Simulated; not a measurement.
# YHfSe2, PBE: a self-consistent calculation at fixed positions

Program: an electronic-structure code (development build), plane waves with its own PAW datasets. The cell is a known structure type with other elements put in, at an estimated volume. It was generated, and needn't be a real material.

## Input

Lengths are in Å, energies in eV and positions fractional. Keys for the starting density, mixing and convergence are left out.

```yaml
crystal:
  lattice:
    - [4.063969, 0.0, 0.0]
    - [-2.031985, 3.519504, 0.0]
    - [-2.031985, 1.173168, 6.795512]
  atoms:
    - { symbol: "Y", position: [0.5, 0.5, 0.5] }
    - { symbol: Hf, position: [0.0, 0.0, 0.0] }
    - { symbol: Se, position: [0.2426, 0.7574, 0.7278] }
    - { symbol: Se, position: [0.7574, 0.2426, 0.2722] }
kpoints:
  mp_grid: { grid: [5, 5, 3], shift: [0.5, 0.5, 0.5] }
magnetization:
  spin_polarized: false
scf:
  occupations: { method: fermi_dirac }
  lower_state_search: "off"
hamiltonian:
  pseudopotentials: { kind: paw }
  xc: pbe
basis:
  ecutwfc: 420
```

## Result

- Free energy: -30512.3138 eV per cell, -7628.0784 eV per atom (its zero depends on the PAW datasets)
- Energy extrapolated to zero smearing: -30512.2662 eV per cell
- Valence electrons: 69
- k-points at the start of the run: 24
- Spin: not polarised

Electrons near each atom are the smooth valence density's integral over a sphere (radii in Å: Y 1.40, Hf 1.40, Se 1.40). The spheres may overlap, only waves up to 11 Å⁻¹ are summed, and the values aren't ionic charges.

| Atom | Electrons |
|---|---|
| Y 1 | 8.94 |
| Hf 2 | 23.66 |
| Se 3 | 15.16 |
| Se 4 | 15.16 |

Long-wave Fourier components of the smooth valence density, as its integral over the cell times exp(-iG·r), in electrons:

| h k l | d, Å | Re | Im |
|---|---|---|---|
| 0 0 1 | 6.795 | 10.3 | 0.00 |
| 0 1 0 | 3.468 | 13.9 | 0.00 |
| 1 0 0 | 3.468 | 13.9 | 0.00 |
| 1 -1 -1 | 3.468 | 13.9 | 0.00 |
| 0 0 2 | 3.398 | 2.12 | 0.00 |
| 0 1 1 | 3.327 | 1.16 | 0.00 |
| 1 0 -1 | 3.327 | 1.16 | 0.00 |
| 1 -1 0 | 3.327 | 1.15 | 0.00 |
| 0 1 -1 | 2.896 | 42.7 | 0.00 |
| 1 0 1 | 2.896 | 42.7 | 0.00 |
| 1 -1 -2 | 2.896 | 42.8 | 0.00 |
| 0 1 2 | 2.664 | 16.1 | 0.00 |
| 1 0 -2 | 2.664 | 16.1 | 0.00 |
| 1 -1 1 | 2.664 | 16.1 | 0.00 |

This state isn't known to be the ground state.
